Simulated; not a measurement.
# Cd4Pd4, r2SCAN: a self-consistent calculation at fixed positions

Program: an electronic-structure code (development build), plane waves with its own PAW datasets. The cell is a slab in vacuum. It was generated, and needn't be a real material.

## Input

Lengths are in Å, energies in eV and positions fractional. Keys for the starting density, mixing and convergence are left out.

```yaml
crystal:
  lattice:
    - [2.928148, 0.0, 0.0]
    - [-0.077142, -3.65963, 0.0]
    - [0.0, 0.0, 27.3637325]
  atoms:
    - { symbol: Cd, position: [0.968096, 0.016635, 0.37143856] }
    - { symbol: Cd, position: [0.969907, 0.962261, 0.47698922] }
    - { symbol: Cd, position: [0.049862, 0.999877, 0.58929527] }
    - { symbol: Cd, position: [0.021483, 0.961369, 0.68936986] }
    - { symbol: Pd, position: [0.48788, 0.517002, 0.31063014] }
    - { symbol: Pd, position: [0.481393, 0.465161, 0.42211225] }
    - { symbol: Pd, position: [0.532807, 0.448516, 0.53912038] }
    - { symbol: Pd, position: [0.564447, 0.486325, 0.63725222] }
kpoints:
  mp_grid: { grid: [6, 5, 1], shift: [0.0, 0.0, 0.0] }
magnetization:
  spin_polarized: false
scf:
  occupations: { method: fermi_dirac, width: 0.0234 }
  lower_state_search: "off"
hamiltonian:
  pseudopotentials: { kind: paw }
  xc: r2scan
efield:
  axis: 3
  dipole_correction: true
  amplitude: 0.245
basis:
  ecutwfc: 500
```

## Result

- Free energy: -61016.4359 eV per cell, -7627.0545 eV per atom (its zero depends on the PAW datasets)
- Energy extrapolated to zero smearing: -61016.4324 eV per cell
- Valence electrons: 152
- k-points at the start of the run: 16
- Spin: not polarised

Electrons near each atom are the smooth valence density's integral over a sphere (radii in Å: Cd 1.40, Pd 1.40). The spheres may overlap, only waves up to 11 Å⁻¹ are summed, and the values aren't ionic charges.

| Atom | Electrons |
|---|---|
| Cd 1 | 18.94 |
| Cd 2 | 18.92 |
| Cd 3 | 19.15 |
| Cd 4 | 18.84 |
| Pd 5 | 17.12 |
| Pd 6 | 17.44 |
| Pd 7 | 17.45 |
| Pd 8 | 17.54 |

Long-wave Fourier components of the smooth valence density, as its integral over the cell times exp(-iG·r), in electrons:

| h k l | d, Å | Re | Im |
|---|---|---|---|
| 0 0 1 | 27.364 | -109 | 4.68 |
| 0 0 2 | 13.682 | 22.1 | -4.95 |
| 0 0 3 | 9.121 | 32.2 | 1.13 |
| 0 0 4 | 6.841 | -25.5 | 2.43 |
| 0 0 5 | 5.473 | -4.15 | -2.42 |
| 0 0 6 | 4.561 | 11.0 | 0.10 |
| 0 0 7 | 3.909 | 5.51 | 0.62 |
| 0 1 0 | 3.660 | 7.06 | -1.31 |
| 0 1 1 | 3.627 | -7.81 | 16.9 |
| 0 1 -1 | 3.627 | -3.55 | -10.6 |
| 0 1 2 | 3.535 | 3.88 | -10.6 |
| 0 1 -2 | 3.535 | 1.18 | 0.03 |
| 0 0 8 | 3.421 | -14.1 | 2.21 |
| 0 1 3 | 3.396 | 2.20 | -11.9 |

This state isn't known to be the ground state.
